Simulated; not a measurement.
# Ba3Cd2Sb4, PBEsol with spin-orbit coupling: a self-consistent calculation at fixed positions

Program: an electronic-structure code (development build), plane waves with its own PAW datasets. The cell is strained, with displaced atoms. It was generated, and needn't be a real material.

## Input

Lengths are in Å, energies in eV and positions fractional. Keys for the starting density, mixing and convergence are left out.

```yaml
crystal:
  lattice:
    - [0.057253, 4.975215, -0.046847]
    - [9.271548, -2.382716, 0.04407]
    - [3.013123, 0.102631, -7.437153]
  atoms:
    - { symbol: Ba, position: [0.152934, 0.285389, 0.401732] }
    - { symbol: Ba, position: [0.852543, 0.717159, 0.592844] }
    - { symbol: Ba, position: [0.999391, 0.994335, 0.006247] }
    - { symbol: Cd, position: [0.334598, 0.655515, 0.983367] }
    - { symbol: Cd, position: [0.670583, 0.340283, 0.030604] }
    - { symbol: Sb, position: [0.210465, 0.415529, 0.806487] }
    - { symbol: Sb, position: [0.78589, 0.585521, 0.198305] }
    - { symbol: Sb, position: [0.499371, 0.996453, 0.684391] }
    - { symbol: Sb, position: [0.502909, 0.005948, 0.314564] }
kpoints:
  mp_grid: { grid: [4, 2, 3], shift: [0.0, 0.0, 0.0] }
magnetization:
  noncollinear: true
  spin_orbit: true
scf:
  occupations: { method: fermi_dirac, width: 0.1286 }
hamiltonian:
  pseudopotentials: { kind: paw_fr }
  xc: pbesol
basis:
  ecutwfc: 420
```

## Result

- Free energy: -59623.6810 eV per cell, -6624.8534 eV per atom (its zero depends on the PAW datasets)
- Energy extrapolated to zero smearing: -59623.6273 eV per cell
- Valence electrons: 130
- k-points at the start of the run: 14
- Spin: spinor wavefunctions, with every site's spin moment under 0.01 μB

Electrons near each atom are the smooth valence density's integral over a sphere (radii in Å: Ba 1.40, Cd 1.40, Sb 1.40). The spheres may overlap, only waves up to 11 Å⁻¹ are summed, and the values aren't ionic charges.

| Atom | Electrons |
|---|---|
| Ba 1 | 7.32 |
| Ba 2 | 7.31 |
| Ba 3 | 7.35 |
| Cd 4 | 18.66 |
| Cd 5 | 18.66 |
| Sb 6 | 13.09 |
| Sb 7 | 13.12 |
| Sb 8 | 13.08 |
| Sb 9 | 13.10 |

Long-wave Fourier components of the smooth valence density, as its integral over the cell times exp(-iG·r), in electrons:

| h k l | d, Å | Re | Im |
|---|---|---|---|
| 0 1 0 | 8.627 | -12.0 | -0.08 |
| 0 0 1 | 7.443 | 29.7 | -2.31 |
| 0 1 1 | 7.095 | -28.8 | 0.62 |
| 0 1 -1 | 4.816 | -26.2 | -0.68 |
| 1 0 0 | 4.797 | -21.4 | 0.40 |
| 1 -1 0 | 4.761 | -17.8 | 0.27 |
| 0 2 1 | 4.538 | -17.2 | 0.81 |
| 0 2 0 | 4.313 | 16.1 | -0.19 |
| 1 0 1 | 4.276 | 15.4 | 0.38 |
| 1 -1 -1 | 4.175 | 16.3 | 0.82 |
| 0 1 2 | 4.003 | -3.39 | 1.09 |
| 1 -1 1 | 3.864 | -23.5 | 0.99 |
| 1 0 -1 | 3.826 | -24.0 | -0.87 |
| 1 1 1 | 3.799 | 29.8 | -1.41 |

This state isn't known to be the ground state.
